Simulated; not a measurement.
# Cr4Si2O8, PBE: a self-consistent calculation at fixed positions

Program: an electronic-structure code (development build), plane waves with its own PAW datasets. The cell is strained, with displaced atoms. It was generated, and needn't be a real material.

## Input

Lengths are in Å, energies in eV and positions fractional. Keys for the starting density, mixing and convergence are left out.

```yaml
crystal:
  lattice:
    - [-2.828041, 0.06603, 4.918814]
    - [2.903011, -0.001734, 4.963402]
    - [2.799163, 5.681101, 0.059743]
  atoms:
    - { symbol: Cr, position: [0.477521, 0.483166, 0.24509] }
    - { symbol: Cr, position: [0.77032, 0.768568, 0.253605] }
    - { symbol: Cr, position: [0.513336, 0.520173, 0.746523] }
    - { symbol: Cr, position: [0.226784, 0.233325, 0.753703] }
    - { symbol: Si, position: [0.131824, 0.11752, 0.24803] }
    - { symbol: Si, position: [0.858861, 0.883883, 0.745119] }
    - { symbol: O, position: [0.320647, 0.13346, 0.095465] }
    - { symbol: O, position: [0.150576, 0.31895, 0.398366] }
    - { symbol: O, position: [0.277722, 0.776556, 0.403697] }
    - { symbol: O, position: [0.765491, 0.27124, 0.09841] }
    - { symbol: O, position: [0.683645, 0.86891, 0.893385] }
    - { symbol: O, position: [0.873174, 0.669108, 0.605966] }
    - { symbol: O, position: [0.73503, 0.222248, 0.586715] }
    - { symbol: O, position: [0.217799, 0.740798, 0.910667] }
kpoints:
  mp_grid: { grid: [4, 4, 3], shift: [0.5, 0.5, 0.0] }
magnetization:
  spin_polarized: false
scf:
  occupations: { method: methfessel_paxton, width: 0.0149 }
  lower_state_search: "off"
hamiltonian:
  pseudopotentials: { kind: paw }
  xc: pbe
basis:
  ecutwfc: 420
```

## Result

- Free energy: -19320.7609 eV per cell, -1380.0544 eV per atom (its zero depends on the PAW datasets)
- Energy extrapolated to zero smearing: -19320.7610 eV per cell
- Valence electrons: 112
- k-points at the start of the run: 24
- Spin: not polarised

Electrons near each atom are the smooth valence density's integral over a sphere (radii in Å: Cr 1.40, Si 1.40, O 0.95). The spheres may overlap, only waves up to 11 Å⁻¹ are summed, and the values aren't ionic charges.

| Atom | Electrons |
|---|---|
| Cr 1 | 13.39 |
| Cr 2 | 13.16 |
| Cr 3 | 13.22 |
| Cr 4 | 13.27 |
| Si 5 | 6.70 |
| Si 6 | 7.18 |
| O 7 | 5.85 |
| O 8 | 5.76 |
| O 9 | 5.82 |
| O 10 | 5.75 |
| O 11 | 5.90 |
| O 12 | 5.80 |
| O 13 | 5.79 |
| O 14 | 5.75 |

Long-wave Fourier components of the smooth valence density, as its integral over the cell times exp(-iG·r), in electrons:

| h k l | d, Å | Re | Im |
|---|---|---|---|
| 0 0 1 | 5.713 | 0.10 | -0.08 |
| 1 1 0 | 4.940 | -0.06 | 0.75 |
| 0 1 0 | 4.596 | -14.0 | 0.03 |
| 1 0 0 | 4.566 | -14.4 | -0.84 |
| 0 1 1 | 4.550 | 13.8 | -0.13 |
| 1 0 -1 | 4.478 | -13.0 | -1.62 |
| 1 1 1 | 3.762 | 0.56 | -0.47 |
| 1 1 -1 | 3.713 | -0.20 | 0.86 |
| 1 0 1 | 3.053 | 0.63 | 0.35 |
| 0 1 -1 | 3.048 | -0.32 | -0.24 |
| 0 1 2 | 3.008 | 1.39 | 0.98 |
| 1 0 -2 | 2.974 | 0.39 | -0.88 |
| 1 -1 -1 | 2.865 | 0.87 | -0.99 |
| 0 0 2 | 2.857 | -26.2 | 0.01 |

This state isn't known to be the ground state.
